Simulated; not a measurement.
# Pr2Fe2Si4, r2SCAN: a self-consistent calculation at fixed positions

Program: an electronic-structure code (development build), plane waves with its own PAW datasets. The cell matches entry 1008441 of the Crystallography Open Database, at 1.034 times its volume per atom.

## Input

Lengths are in Å, energies in eV and positions fractional. Keys for the starting density, mixing and convergence are left out.

```yaml
crystal:
  lattice:
    - [2.07437214, 8.61498933, 0.0]
    - [2.07437214, -8.61498933, 0.0]
    - [0.0, 0.0, -4.06077431]
  atoms:
    - { symbol: Pr, position: [0.1039, 0.8961, 0.75] }
    - { symbol: Pr, position: [0.8961, 0.1039, 0.25] }
    - { symbol: Fe, position: [0.7507, 0.2493, 0.75] }
    - { symbol: Fe, position: [0.2493, 0.7507, 0.25] }
    - { symbol: Si, position: [0.4642, 0.5358, 0.75] }
    - { symbol: Si, position: [0.5358, 0.4642, 0.25] }
    - { symbol: Si, position: [0.32, 0.68, 0.75] }
    - { symbol: Si, position: [0.68, 0.32, 0.25] }
kpoints:
  mp_grid: { grid: [5, 5, 5], shift: [0.0, 0.0, 0.0] }
magnetization:
  spin_polarized: false
scf:
  occupations: { method: cold, width: 0.0138 }
  lower_state_search: standard
hamiltonian:
  pseudopotentials: { kind: paw }
  xc: r2scan
basis:
  ecutwfc: 500
```

## Result

- Free energy: -25426.6948 eV per cell, -3178.3369 eV per atom (its zero depends on the PAW datasets)
- Energy extrapolated to zero smearing: -25426.6948 eV per cell
- Valence electrons: 74
- k-points at the start of the run: 27
- Spin: not polarised

Electrons near each atom are the smooth valence density's integral over a sphere (radii in Å: Pr 1.40, Fe 1.40, Si 1.40). The spheres may overlap, only waves up to 11 Å⁻¹ are summed, and the values aren't ionic charges.

| Atom | Electrons |
|---|---|
| Pr 1 | 10.39 |
| Pr 2 | 10.39 |
| Fe 3 | 15.88 |
| Fe 4 | 15.88 |
| Si 5 | 3.54 |
| Si 6 | 3.54 |
| Si 7 | 3.64 |
| Si 8 | 3.64 |

Long-wave Fourier components of the smooth valence density, as its integral over the cell times exp(-iG·r), in electrons:

| h k l | d, Å | Re | Im |
|---|---|---|---|
| 1 -1 0 | 8.615 | -22.8 | 0.00 |
| 2 -2 0 | 4.308 | 14.6 | 0.00 |
| 0 1 0 | 4.034 | 7.02 | 0.00 |
| 1 0 0 | 4.034 | 7.02 | 0.00 |
| 1 -1 1 | 3.673 | 9.39 | 0.00 |
| 1 -1 -1 | 3.673 | -9.39 | 0.00 |
| 1 -2 0 | 3.363 | -4.64 | 0.00 |
| 2 -1 0 | 3.363 | -4.64 | 0.00 |
| 2 -2 1 | 2.955 | 6.21 | 0.00 |
| 2 -2 -1 | 2.955 | -6.21 | 0.00 |
| 3 -3 0 | 2.872 | -27.5 | 0.00 |
| 0 1 1 | 2.862 | 14.0 | 0.00 |
| 0 1 -1 | 2.862 | -14.0 | 0.00 |
| 1 0 1 | 2.862 | -14.0 | 0.00 |

This state isn't known to be the ground state.
